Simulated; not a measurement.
# Ni2Ti2, r2SCAN: a self-consistent calculation at fixed positions

Program: an electronic-structure code (development build), plane waves with its own PAW datasets. The cell is a known structure type with other elements put in, at an estimated volume. It was generated, and needn't be a real material.

## Input

Lengths are in Å, energies in eV and positions fractional. Keys for the starting density, mixing and convergence are left out.

```yaml
crystal:
  lattice:
    - [2.90543557, 0.0, 0.0]
    - [-0.64942837, 4.65752294, 0.0]
    - [0.0, 0.0, 4.13715002]
  atoms:
    - { symbol: Ni, position: [0.5887, 0.2816, 0.25] }
    - { symbol: Ni, position: [0.4113, 0.7184, 0.75] }
    - { symbol: Ti, position: [0.0387, 0.1748, 0.75] }
    - { symbol: Ti, position: [0.9613, 0.8252, 0.25] }
kpoints:
  mp_grid: { grid: [6, 4, 4], shift: [0.0, 0.0, 0.0] }
magnetization:
  spin_polarized: false
scf:
  occupations: { method: fermi_dirac, width: 0.0473 }
  lower_state_search: "off"
hamiltonian:
  pseudopotentials: { kind: paw }
  xc: r2scan
basis:
  ecutwfc: 500
```

## Result

- Free energy: -16699.6598 eV per cell, -4174.9150 eV per atom (its zero depends on the PAW datasets)
- Energy extrapolated to zero smearing: -16699.6414 eV per cell
- Valence electrons: 60
- k-points at the start of the run: 42
- Spin: not polarised

Electrons near each atom are the smooth valence density's integral over a sphere (radii in Å: Ni 1.38, Ti 1.40). The spheres may overlap, only waves up to 11 Å⁻¹ are summed, and the values aren't ionic charges.

| Atom | Electrons |
|---|---|
| Ni 1 | 17.79 |
| Ni 2 | 17.79 |
| Ti 3 | 11.14 |
| Ti 4 | 11.14 |

Long-wave Fourier components of the smooth valence density, as its integral over the cell times exp(-iG·r), in electrons:

| h k l | d, Å | Re | Im |
|---|---|---|---|
| 0 1 0 | 4.657 | 2.42 | 0.00 |
| 0 1 1 | 3.093 | -13.9 | 0.00 |
| 0 1 -1 | 3.093 | 13.9 | 0.00 |
| 1 0 0 | 2.878 | -9.10 | 0.00 |
| 1 -1 0 | 2.615 | -0.53 | 0.00 |
| 1 0 1 | 2.362 | 15.3 | 0.00 |
| 1 0 -1 | 2.362 | -15.3 | 0.00 |
| 0 2 0 | 2.329 | -28.3 | 0.00 |
| 1 1 0 | 2.310 | 18.6 | 0.00 |
| 1 -1 1 | 2.210 | -29.3 | 0.00 |
| 1 -1 -1 | 2.210 | 29.3 | 0.00 |
| 0 0 2 | 2.069 | -31.4 | 0.00 |
| 0 2 1 | 2.029 | 16.0 | 0.00 |
| 0 2 -1 | 2.029 | -16.0 | 0.00 |

This state isn't known to be the ground state.
